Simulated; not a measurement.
# Pb2V2O6, r2SCAN: a self-consistent calculation at fixed positions

Program: an electronic-structure code (development build), plane waves with its own PAW datasets. The cell matches entry 4004043 of the Crystallography Open Database, at 1.038 times its volume per atom.

## Input

Lengths are in Å, energies in eV and positions fractional. Keys for the starting density, mixing and convergence are left out.

```yaml
crystal:
  lattice:
    - [3.85430779, 3.85430779, 0.0]
    - [3.85430779, -3.85430779, 0.0]
    - [0.0, 0.0, 4.75630982]
  atoms:
    - { symbol: Pb, position: [0.0, 0.0, 0.0], spin: 0.0 }
    - { symbol: Pb, position: [0.5, 0.5, 0.0], spin: 0.0 }
    - { symbol: V, position: [0.0, 0.5, 0.5674], spin: 2.0 }
    - { symbol: V, position: [0.5, 0.0, 0.5674], spin: -2.0 }
    - { symbol: O, position: [0.0, 0.5, 0.2102], spin: 0.0 }
    - { symbol: O, position: [0.5, 0.0, 0.2102], spin: 0.0 }
    - { symbol: O, position: [0.25, 0.25, 0.6915], spin: 0.0 }
    - { symbol: O, position: [0.75, 0.75, 0.6915], spin: 0.0 }
    - { symbol: O, position: [0.25, 0.75, 0.6915], spin: 0.0 }
    - { symbol: O, position: [0.75, 0.25, 0.6915], spin: 0.0 }
kpoints:
  mp_grid: { grid: [4, 4, 4], shift: [0.0, 0.0, 0.0] }
magnetization:
  spin_polarized: true
scf:
  occupations: { method: cold, width: 0.045 }
hamiltonian:
  pseudopotentials: { kind: paw }
  xc: r2scan
basis:
  ecutwfc: 500
```

## Result

- Free energy: -33092.8156 eV per cell, -3309.2816 eV per atom (its zero depends on the PAW datasets)
- Energy extrapolated to zero smearing: -33092.8156 eV per cell
- Valence electrons: 90
- k-points at the start of the run: 18
- Spin: collinear
- Total spin moment of the cell: about 0.0 μB

Electrons near each atom are the smooth valence density's integral over a sphere (radii in Å: Pb 1.40, V 1.40, O 0.95). The spheres may overlap, only waves up to 11 Å⁻¹ are summed, and the values aren't ionic charges. The spin moments are the program's own, from other spheres that don't overlap.

| Atom | Electrons | Spin moment, μB |
|---|---|---|
| Pb 1 | 11.87 | 0.00 |
| Pb 2 | 11.87 | 0.00 |
| V 3 | 13.10 | 0.74 |
| V 4 | 13.10 | -0.74 |
| O 5 | 5.67 | -0.09 |
| O 6 | 5.67 | 0.09 |
| O 7 | 5.71 | 0.00 |
| O 8 | 5.71 | 0.00 |
| O 9 | 5.71 | 0.00 |
| O 10 | 5.71 | 0.00 |

Long-wave Fourier components of the smooth valence density, as its integral over the cell times exp(-iG·r), in electrons:

| h k l | d, Å | Re | Im |
|---|---|---|---|
| 0 0 1 | 4.756 | -3.35 | 18.2 |
| 1 1 0 | 3.854 | -10.5 | 0.00 |
| 1 -1 0 | 3.854 | -10.5 | 0.00 |
| 1 1 1 | 2.994 | 27.7 | 1.94 |
| 1 1 -1 | 2.994 | 27.7 | -1.94 |
| 1 -1 1 | 2.994 | 27.7 | 1.94 |
| 1 -1 -1 | 2.994 | 27.7 | -1.94 |
| 0 2 0 | 2.725 | 20.1 | 0.00 |
| 2 0 0 | 2.725 | 20.1 | 0.00 |
| 0 0 2 | 2.378 | 2.74 | -24.1 |
| 0 2 1 | 2.365 | 6.04 | -15.7 |
| 0 2 -1 | 2.365 | 6.04 | 15.7 |
| 2 0 1 | 2.365 | 6.04 | -15.7 |
| 2 0 -1 | 2.365 | 6.04 | 15.7 |

This state isn't known to be the ground state.
